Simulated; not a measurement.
# HgW2, a composed functional +U: a self-consistent calculation at fixed positions

Program: an electronic-structure code (development build), plane waves with its own PAW datasets. The cell is a known structure type with other elements put in, at an estimated volume. It was generated, and needn't be a real material.

## Input

Lengths are in Å, energies in eV and positions fractional. Keys for the starting density, mixing and convergence are left out.

```yaml
crystal:
  lattice:
    - [0.0, 2.93207415, 2.93207415]
    - [2.93207415, 0.0, 2.93207415]
    - [2.93207415, 2.93207415, 0.0]
  atoms:
    - { symbol: Hg, position: [0.0, 0.0, 0.0] }
    - { symbol: W, position: [0.25, 0.25, 0.25] }
    - { symbol: W, position: [0.75, 0.75, 0.75] }
kpoints:
  mp_grid: { grid: [5, 5, 5], shift: [0.0, 0.0, 0.0] }
magnetization:
  spin_polarized: false
scf:
  occupations: { method: tetrahedron }
  lower_state_search: "off"
hamiltonian:
  pseudopotentials: { kind: paw }
  xc:
    exchange: { pbe: { weight: 1.0, kappa: 1.242, mu: 0.2479 } }
    correlation: { pbe: { weight: 1.0, beta: 0.0552 } }
  hubbard:
    projectors: all-electron-ortho-atomic
    sites: [{ species: W, l: d, u: 1.69, j: 0.51 }]
basis:
  ecutwfc: 420
```

## Result

- Free energy: -34758.6852 eV per cell, -11586.2284 eV per atom (its zero depends on the PAW datasets)
- Valence electrons: 48
- k-points at the start of the run: 10
- Spin: not polarised

Electrons near each atom are the smooth valence density's integral over a sphere (radii in Å: Hg 1.40, W 1.40). The spheres may overlap, only waves up to 11 Å⁻¹ are summed, and the values aren't ionic charges.

| Atom | Electrons |
|---|---|
| Hg 1 | 19.74 |
| W 2 | 12.73 |
| W 3 | 12.73 |

Eigenvalues of the Hubbard occupation matrices (for one spin):

- W 2 5d: 0.46 0.46 0.46 0.65 0.65
- W 3 5d: 0.46 0.46 0.46 0.65 0.65

Long-wave Fourier components of the smooth valence density, as its integral over the cell times exp(-iG·r), in electrons:

| h k l | d, Å | Re | Im |
|---|---|---|---|
| 0 0 1 | 3.386 | 13.6 | 0.00 |
| 0 1 0 | 3.386 | 13.6 | 0.00 |
| 1 0 0 | 3.386 | 13.6 | 0.00 |
| 1 1 1 | 3.386 | 13.6 | 0.00 |
| 0 1 1 | 2.932 | -2.08 | 0.00 |
| 1 0 1 | 2.932 | -2.08 | 0.00 |
| 1 1 0 | 2.932 | -2.08 | 0.00 |
| 0 1 -1 | 2.073 | 16.5 | 0.00 |
| 1 0 -1 | 2.073 | 16.5 | 0.00 |
| 1 1 2 | 2.073 | 16.5 | 0.00 |
| 1 2 1 | 2.073 | 16.5 | 0.00 |
| 1 -1 0 | 2.073 | 16.5 | 0.00 |
| 2 1 1 | 2.073 | 16.5 | 0.00 |
| 0 1 2 | 1.768 | 6.05 | 0.00 |

This state isn't known to be the ground state.
